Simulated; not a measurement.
# SeSn, r2SCAN: a self-consistent calculation at fixed positions

Program: an electronic-structure code (development build), plane waves with its own PAW datasets. The cell is a known structure type with other elements put in, then strained and with its atoms displaced. It was generated, and needn't be a real material.

## Input

Lengths are in Å, energies in eV and positions fractional. Keys for the starting density, mixing and convergence are left out.

```yaml
crystal:
  lattice:
    - [-0.019555, 3.057566, 2.989548]
    - [3.005947, -0.040451, 3.010444]
    - [2.970564, 3.043079, -0.005068]
  atoms:
    - { symbol: Se, position: [0.552223, 0.445605, 0.49513] }
    - { symbol: Sn, position: [0.958825, 0.97026, 0.035598] }
kpoints:
  mp_grid: { grid: [5, 5, 5], shift: [0.0, 0.5, 0.0] }
magnetization:
  spin_polarized: false
scf:
  occupations: { method: fermi_dirac }
  lower_state_search: "off"
hamiltonian:
  pseudopotentials: { kind: paw }
  xc: r2scan
basis:
  ecutwfc: 500
```

## Result

- Free energy: -11517.5616 eV per cell, -5758.7808 eV per atom (its zero depends on the PAW datasets)
- Energy extrapolated to zero smearing: -11517.5600 eV per cell
- Valence electrons: 30
- k-points at the start of the run: 63
- Spin: not polarised

Electrons near each atom are the smooth valence density's integral over a sphere (radii in Å: Se 1.40, Sn 1.40). The spheres may overlap, only waves up to 11 Å⁻¹ are summed, and the values aren't ionic charges.

| Atom | Electrons |
|---|---|
| Se 1 | 15.01 |
| Sn 2 | 12.03 |

Long-wave Fourier components of the smooth valence density, as its integral over the cell times exp(-iG·r), in electrons:

| h k l | d, Å | Re | Im |
|---|---|---|---|
| 0 1 0 | 3.528 | -2.31 | -2.31 |
| 1 0 0 | 3.495 | -2.47 | 6.13 |
| 0 0 1 | 3.473 | -3.03 | -2.35 |
| 1 1 1 | 3.466 | -3.03 | 1.46 |
| 1 0 1 | 3.070 | 18.9 | -2.99 |
| 1 1 0 | 3.002 | 18.3 | 3.59 |
| 0 1 1 | 2.998 | 18.3 | 3.73 |
| 1 -1 0 | 2.164 | 12.3 | -4.80 |
| 0 1 -1 | 2.156 | 13.2 | 4.85 |
| 2 1 1 | 2.138 | 13.0 | 0.31 |
| 1 2 1 | 2.127 | 12.8 | 5.35 |
| 1 1 2 | 2.126 | 13.9 | 0.61 |
| 1 0 -1 | 2.116 | 12.7 | -0.28 |
| 1 -1 1 | 1.858 | -1.06 | 3.53 |

This state isn't known to be the ground state.
